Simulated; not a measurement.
# F6Ag2Cs2, PBE: a self-consistent calculation at fixed positions

Program: an electronic-structure code (development build), plane waves with its own PAW datasets. The cell is strained, with displaced atoms. It was generated, and needn't be a real material.

## Input

Lengths are in Å, energies in eV and positions fractional. Keys for the starting density, mixing and convergence are left out.

```yaml
crystal:
  lattice:
    - [-3.30401, 3.192581, 4.232489]
    - [3.311755, -3.339593, 4.350356]
    - [3.392947, 3.42853, -4.344457]
  atoms:
    - { symbol: F, position: [0.730272, 0.225203, 0.95195] }
    - { symbol: F, position: [0.231707, 0.277191, 0.50108] }
    - { symbol: F, position: [0.275937, 0.778628, 0.048674] }
    - { symbol: F, position: [0.779922, 0.737675, 0.508186] }
    - { symbol: Ag, position: [0.495111, 0.992222, 0.496323] }
    - { symbol: Ag, position: [0.995676, 0.50556, 0.4968] }
    - { symbol: Cs, position: [0.249322, 0.24373, 0.997758] }
    - { symbol: Cs, position: [0.750306, 0.750425, 0.998965] }
    - { symbol: F, position: [0.746128, 0.248481, 0.488095] }
    - { symbol: F, position: [0.240456, 0.750913, 0.508211] }
kpoints:
  mp_grid: { grid: [4, 4, 4], shift: [0.5, 0.0, 0.0] }
magnetization:
  spin_polarized: false
scf:
  occupations: { method: fermi_dirac }
  lower_state_search: "off"
hamiltonian:
  pseudopotentials: { kind: paw }
  xc: pbe
basis:
  ecutwfc: 420
```

## Result

- Free energy: -31374.8253 eV per cell, -3137.4825 eV per atom (its zero depends on the PAW datasets)
- Energy extrapolated to zero smearing: -31374.7881 eV per cell
- Valence electrons: 98
- k-points at the start of the run: 32
- Spin: not polarised

Electrons near each atom are the smooth valence density's integral over a sphere (radii in Å: F 0.96, Ag 1.40, Cs 1.40). The spheres may overlap, only waves up to 11 Å⁻¹ are summed, and the values aren't ionic charges.

| Atom | Electrons |
|---|---|
| F 1 | 6.64 |
| F 2 | 6.63 |
| F 3 | 6.64 |
| F 4 | 6.65 |
| Ag 5 | 17.85 |
| Ag 6 | 17.97 |
| Cs 7 | 6.70 |
| Cs 8 | 6.70 |
| F 9 | 6.64 |
| F 10 | 6.66 |

Long-wave Fourier components of the smooth valence density, as its integral over the cell times exp(-iG·r), in electrons:

| h k l | d, Å | Re | Im |
|---|---|---|---|
| 0 1 -1 | 5.328 | 1.03 | -1.31 |
| 0 1 0 | 5.288 | 0.94 | 1.38 |
| 1 0 -1 | 5.276 | -0.64 | -0.05 |
| 1 0 0 | 5.155 | 0.35 | -0.08 |
| 0 0 1 | 4.773 | -33.6 | -0.36 |
| 1 -1 0 | 4.647 | -33.5 | -1.16 |
| 1 1 -1 | 4.290 | 32.8 | -1.12 |
| 1 -1 -1 | 3.351 | 23.4 | -0.24 |
| 1 -1 1 | 3.308 | 23.1 | 2.02 |
| 1 1 -2 | 3.227 | -22.4 | 0.41 |
| 0 2 -1 | 3.193 | -21.9 | -0.53 |
| 1 1 0 | 3.155 | -21.7 | 0.03 |
| 2 0 -1 | 3.112 | -21.5 | -0.13 |
| 1 0 -2 | 2.863 | 7.37 | 0.01 |

This state isn't known to be the ground state.
